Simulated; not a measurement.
# Se12Zr4, PBE: a self-consistent calculation at fixed positions

Program: an electronic-structure code (development build), plane waves with its own PAW datasets. The cell is strained, with displaced atoms. It was generated, and needn't be a real material.

## Input

Lengths are in Å, energies in eV and positions fractional. Keys for the starting density, mixing and convergence are left out.

```yaml
crystal:
  lattice:
    - [5.517957, 3.780264, 0.028214]
    - [-5.56432, 3.847183, 0.036883]
    - [-1.266513, 0.088902, 9.628104]
  atoms:
    - { symbol: Se, position: [0.019577, 0.234979, 0.544592] }
    - { symbol: Se, position: [0.506681, 0.740777, 0.554619] }
    - { symbol: Se, position: [0.546287, 0.261611, 0.462204] }
    - { symbol: Se, position: [0.035267, 0.76633, 0.444003] }
    - { symbol: Zr, position: [0.782979, 0.484523, 0.657828] }
    - { symbol: Zr, position: [0.217436, 0.976484, 0.669417] }
    - { symbol: Zr, position: [0.73409, 0.986748, 0.342719] }
    - { symbol: Zr, position: [0.219887, 0.482063, 0.333884] }
    - { symbol: Se, position: [0.87665, 0.438547, 0.187501] }
    - { symbol: Se, position: [0.335986, 0.881345, 0.17917] }
    - { symbol: Se, position: [0.628009, 0.110466, 0.81521] }
    - { symbol: Se, position: [0.127854, 0.593106, 0.826687] }
    - { symbol: Se, position: [0.078816, 0.199489, 0.184507] }
    - { symbol: Se, position: [0.548158, 0.652684, 0.162978] }
    - { symbol: Se, position: [0.423428, 0.3254, 0.82397] }
    - { symbol: Se, position: [0.924137, 0.817416, 0.843697] }
kpoints:
  mp_grid: { grid: [3, 3, 2], shift: [0.0, 0.5, 0.5] }
magnetization:
  spin_polarized: false
scf:
  occupations: { method: fermi_dirac }
  lower_state_search: "off"
hamiltonian:
  pseudopotentials: { kind: paw }
  xc: pbe
basis:
  ecutwfc: 420
```

## Result

- Free energy: -82378.9790 eV per cell, -5148.6862 eV per atom (its zero depends on the PAW datasets)
- Energy extrapolated to zero smearing: -82378.9440 eV per cell
- Valence electrons: 240
- k-points at the start of the run: 9
- Spin: not polarised

Electrons near each atom are the smooth valence density's integral over a sphere (radii in Å: Se 1.40, Zr 1.40). The spheres may overlap, only waves up to 11 Å⁻¹ are summed, and the values aren't ionic charges.

| Atom | Electrons |
|---|---|
| Se 1 | 15.17 |
| Se 2 | 15.00 |
| Se 3 | 15.03 |
| Se 4 | 15.06 |
| Zr 5 | 9.98 |
| Zr 6 | 10.00 |
| Zr 7 | 9.81 |
| Zr 8 | 10.18 |
| Se 9 | 15.01 |
| Se 10 | 14.95 |
| Se 11 | 15.06 |
| Se 12 | 15.07 |
| Se 13 | 15.17 |
| Se 14 | 14.97 |
| Se 15 | 15.04 |
| Se 16 | 15.04 |

Long-wave Fourier components of the smooth valence density, as its integral over the cell times exp(-iG·r), in electrons:

| h k l | d, Å | Re | Im |
|---|---|---|---|
| 0 0 1 | 9.626 | -26.3 | -0.41 |
| 0 1 0 | 6.294 | -7.27 | 1.71 |
| 1 0 0 | 6.236 | 6.76 | -4.97 |
| 0 1 1 | 5.497 | -1.28 | 9.50 |
| 1 -1 0 | 5.493 | -13.8 | -2.86 |
| 1 0 -1 | 5.385 | 2.33 | 0.71 |
| 1 0 1 | 5.095 | -5.39 | -6.37 |
| 1 -1 -1 | 5.065 | -31.3 | -3.42 |
| 0 1 -1 | 5.065 | -7.45 | 0.28 |
| 0 0 2 | 4.813 | -34.8 | 1.67 |
| 1 -1 1 | 4.523 | 30.0 | -0.81 |
| 0 1 2 | 3.999 | 6.03 | 6.97 |
| 1 0 -2 | 3.927 | -0.02 | 0.14 |
| 1 -1 -2 | 3.881 | -7.08 | 4.03 |

This state isn't known to be the ground state.
